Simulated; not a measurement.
# TbCo5, PBE: a self-consistent calculation at fixed positions

Program: an electronic-structure code (development build), plane waves with its own PAW datasets. The cell is a known structure type with other elements put in, then strained and with its atoms displaced. It was generated, and needn't be a real material.

## Input

Lengths are in Å, energies in eV and positions fractional. Keys for the starting density, mixing and convergence are left out.

```yaml
crystal:
  lattice:
    - [5.11259, 0.005606, -0.001605]
    - [-2.55144, 4.440834, -0.004792]
    - [-0.001272, -0.005119, 4.073828]
  atoms:
    - { symbol: Tb, position: [0.004405, 0.960881, 0.044181] }
    - { symbol: Co, position: [0.409439, 0.732477, 0.049397] }
    - { symbol: Co, position: [0.662133, 0.344831, 0.004493] }
    - { symbol: Co, position: [0.529935, 0.969503, 0.50323] }
    - { symbol: Co, position: [0.523182, 0.472458, 0.450894] }
    - { symbol: Co, position: [0.020686, 0.548705, 0.465297] }
kpoints:
  mp_grid: { grid: [4, 4, 5], shift: [0.5, 0.5, 0.5] }
magnetization:
  spin_polarized: false
scf:
  occupations: { method: fermi_dirac }
  lower_state_search: "off"
hamiltonian:
  pseudopotentials: { kind: paw }
  xc: pbe
basis:
  ecutwfc: 420
```

## Result

- Free energy: -35567.4952 eV per cell, -5927.9159 eV per atom (its zero depends on the PAW datasets)
- Energy extrapolated to zero smearing: -35566.8967 eV per cell
- Valence electrons: 104
- k-points at the start of the run: 40
- Spin: not polarised

Electrons near each atom are the smooth valence density's integral over a sphere (radii in Å: Tb 1.40, Co 1.39). The spheres may overlap, only waves up to 11 Å⁻¹ are summed, and the values aren't ionic charges.

| Atom | Electrons |
|---|---|
| Tb 1 | 16.93 |
| Co 2 | 16.86 |
| Co 3 | 16.75 |
| Co 4 | 16.83 |
| Co 5 | 16.80 |
| Co 6 | 16.59 |

Long-wave Fourier components of the smooth valence density, as its integral over the cell times exp(-iG·r), in electrons:

| h k l | d, Å | Re | Im |
|---|---|---|---|
| 0 1 0 | 4.444 | -9.60 | 10.8 |
| 1 0 0 | 4.436 | -19.7 | 7.17 |
| 1 -1 0 | 4.427 | -12.5 | -5.95 |
| 0 0 1 | 4.074 | -0.35 | -15.8 |
| 0 1 -1 | 3.007 | 9.20 | -3.99 |
| 1 0 -1 | 3.003 | 8.20 | 0.37 |
| 0 1 1 | 2.999 | 18.1 | 4.34 |
| 1 -1 1 | 2.999 | 13.2 | -4.89 |
| 1 0 1 | 2.998 | 4.80 | 2.55 |
| 1 -1 -1 | 2.997 | 12.2 | -0.10 |
| 1 1 0 | 2.566 | 18.1 | -2.18 |
| 1 -2 0 | 2.561 | 21.2 | 17.9 |
| 2 -1 0 | 2.556 | 18.7 | -8.93 |
| 0 2 0 | 2.222 | 21.6 | 13.0 |

This state isn't known to be the ground state.
